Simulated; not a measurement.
# K4O5Cs2Fe2Zn, PBE: a self-consistent calculation at fixed positions

Program: an electronic-structure code (development build), plane waves with its own PAW datasets. The cell is a crystal's, with a point defect. It was generated, and needn't be a real material.

## Input

Lengths are in Å, energies in eV and positions fractional. Keys for the starting density, mixing and convergence are left out.

```yaml
crystal:
  lattice:
    - [3.864237, 5.8812, 0.142817]
    - [3.427185, -5.609641, -0.242316]
    - [0.319874, -0.228334, -7.393751]
  atoms:
    - { symbol: K, position: [0.779166, 0.231706, 0.009799] }
    - { symbol: K, position: [0.187795, 0.736108, 0.020721] }
    - { symbol: O, position: [0.574393, 0.847439, 0.757424] }
    - { symbol: O, position: [0.143608, 0.453052, 0.223192] }
    - { symbol: O, position: [0.428426, 0.112177, 0.247501] }
    - { symbol: O, position: [0.854142, 0.584091, 0.76257] }
    - { symbol: Cs, position: [0.321146, 0.339761, 0.792326] }
    - { symbol: Cs, position: [0.654685, 0.663168, 0.216099] }
    - { symbol: Fe, position: [0.198226, 0.195378, 0.327831], spin: 4.0 }
    - { symbol: Fe, position: [0.788618, 0.790008, 0.682993], spin: 4.0 }
    - { symbol: O, position: [0.987932, 0.981201, 0.500271] }
    - { symbol: K, position: [0.24967, 0.753049, 0.487199] }
    - { symbol: K, position: [0.76623, 0.254521, 0.494371] }
    - { symbol: Zn, position: [0.910864, 0.986265, 0.877309] }
kpoints:
  mp_grid: { grid: [3, 3, 3], shift: [0.5, 0.0, 0.0] }
magnetization:
  spin_polarized: true
scf:
  occupations: { method: fermi_dirac }
hamiltonian:
  pseudopotentials: { kind: paw }
  xc: pbe
total_charge: -1
basis:
  ecutwfc: 420
```

## Result

- Free energy: -32600.2678 eV per cell, -2328.5906 eV per atom (its zero depends on the PAW datasets)
- Energy extrapolated to zero smearing: -32600.2232 eV per cell
- Valence electrons: 129
- k-points at the start of the run: 14
- Spin: collinear
- Total spin moment of the cell: about 0.8 μB

Electrons near each atom are the smooth valence density's integral over a sphere (radii in Å: K 1.40, O 0.95, Cs 1.40, Fe 1.40, Zn 1.40). The spheres may overlap, only waves up to 11 Å⁻¹ are summed, and the values aren't ionic charges. The spin moments are the program's own, from other spheres that don't overlap.

| Atom | Electrons | Spin moment, μB |
|---|---|---|
| K 1 | 7.99 | 0.00 |
| K 2 | 8.01 | 0.00 |
| O 3 | 5.61 | -0.14 |
| O 4 | 5.60 | 0.12 |
| O 5 | 5.53 | 0.12 |
| O 6 | 5.70 | -0.14 |
| Cs 7 | 6.74 | -0.01 |
| Cs 8 | 6.73 | 0.01 |
| Fe 9 | 15.57 | 2.99 |
| Fe 10 | 17.42 | -2.11 |
| O 11 | 5.62 | 0.10 |
| K 12 | 7.89 | 0.00 |
| K 13 | 7.86 | 0.00 |
| Zn 14 | 11.97 | -0.01 |

Long-wave Fourier components of the smooth valence density, as its integral over the cell times exp(-iG·r), in electrons:

| h k l | d, Å | Re | Im |
|---|---|---|---|
| 0 0 1 | 7.376 | -5.68 | 5.75 |
| 1 0 0 | 6.363 | 18.4 | 6.56 |
| 0 1 0 | 5.926 | 15.5 | 4.23 |
| 1 -1 0 | 5.724 | 22.1 | 6.07 |
| 1 0 1 | 4.856 | -32.7 | 9.56 |
| 0 1 1 | 4.822 | -30.5 | 5.98 |
| 1 0 -1 | 4.781 | 32.5 | -1.65 |
| 1 -1 -1 | 4.676 | -4.14 | -7.34 |
| 0 1 -1 | 4.441 | 23.0 | -4.97 |
| 1 -1 1 | 4.382 | -12.1 | 15.3 |
| 0 0 2 | 3.688 | -14.0 | 9.26 |
| 1 1 0 | 3.632 | -7.51 | 5.80 |
| 2 -1 0 | 3.493 | 9.62 | 8.37 |
| 1 1 1 | 3.339 | -6.62 | 8.86 |

This state isn't known to be the ground state.
